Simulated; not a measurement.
# O6Li7Sb, PBE: a self-consistent calculation at fixed positions

Program: an electronic-structure code (development build), plane waves with its own PAW datasets. The cell is strained, with displaced atoms. It was generated, and needn't be a real material.

## Input

Lengths are in Å, energies in eV and positions fractional. Keys for the starting density, mixing and convergence are left out.

```yaml
crystal:
  lattice:
    - [5.375181, 0.072544, 0.058815]
    - [-2.624765, 4.621815, -0.019596]
    - [0.012951, -3.094826, 4.970931]
  atoms:
    - { symbol: O, position: [0.414962, 0.211987, 0.233031] }
    - { symbol: O, position: [0.060283, 0.444911, 0.234339] }
    - { symbol: O, position: [0.782776, 0.846259, 0.248601] }
    - { symbol: Li, position: [0.440041, 0.567195, 0.329522] }
    - { symbol: Li, position: [0.759933, 0.189826, 0.34631] }
    - { symbol: Li, position: [0.144902, 0.879588, 0.321624] }
    - { symbol: O, position: [0.921369, 0.551021, 0.743714] }
    - { symbol: O, position: [0.263875, 0.139016, 0.756404] }
    - { symbol: O, position: [0.61948, 0.86007, 0.743313] }
    - { symbol: Li, position: [0.522089, 0.445025, 0.67047] }
    - { symbol: Li, position: [0.218908, 0.738992, 0.6657] }
    - { symbol: Li, position: [0.908607, 0.121897, 0.661908] }
    - { symbol: Li, position: [0.643827, 0.327629, 0.999574] }
    - { symbol: Sb, position: [0.001629, 0.003684, 0.006853] }
kpoints:
  mp_grid: { grid: [4, 5, 4], shift: [0.5, 0.5, 0.0] }
magnetization:
  spin_polarized: false
scf:
  occupations: { method: fermi_dirac }
  lower_state_search: "off"
hamiltonian:
  pseudopotentials: { kind: paw }
  xc: pbe
basis:
  ecutwfc: 420
```

## Result

- Free energy: -11330.6890 eV per cell, -809.3349 eV per atom (its zero depends on the PAW datasets)
- Energy extrapolated to zero smearing: -11330.6890 eV per cell
- Valence electrons: 72
- k-points at the start of the run: 40
- Spin: not polarised

Electrons near each atom are the smooth valence density's integral over a sphere (radii in Å: O 0.95, Li 1.40, Sb 1.40). The spheres may overlap, only waves up to 11 Å⁻¹ are summed, and the values aren't ionic charges.

| Atom | Electrons |
|---|---|
| O 1 | 5.77 |
| O 2 | 5.78 |
| O 3 | 5.75 |
| Li 4 | 5.02 |
| Li 5 | 4.46 |
| Li 6 | 3.85 |
| O 7 | 5.78 |
| O 8 | 5.73 |
| O 9 | 5.73 |
| Li 10 | 4.20 |
| Li 11 | 5.04 |
| Li 12 | 4.16 |
| Li 13 | 3.53 |
| Sb 14 | 13.81 |

Long-wave Fourier components of the smooth valence density, as the integral over the cell of the density times exp(-iG·r), in electrons:

| h k l | d, Å | Re | Im |
|---|---|---|---|
| 0 0 1 | 4.976 | 7.99 | -0.39 |
| 1 0 0 | 4.518 | 11.1 | 2.02 |
| 0 1 -1 | 4.441 | 13.8 | -4.37 |
| 1 -1 0 | 4.376 | 12.7 | -2.58 |
| 0 1 0 | 3.958 | 10.2 | -2.74 |
| 1 -1 1 | 3.946 | 12.3 | -4.78 |
| 1 0 -1 | 3.945 | 9.35 | 1.95 |
| 1 0 1 | 2.955 | 7.30 | -0.17 |
| 0 1 -2 | 2.907 | 7.37 | -2.50 |
| 1 -1 -1 | 2.875 | 5.97 | -1.05 |
| 1 1 -1 | 2.720 | -5.69 | 2.16 |
| 2 -1 0 | 2.686 | -9.22 | 1.75 |
| 1 -2 1 | 2.657 | -6.80 | -0.35 |
| 1 -1 2 | 2.524 | 4.73 | -0.91 |

This state isn't known to be the ground state.
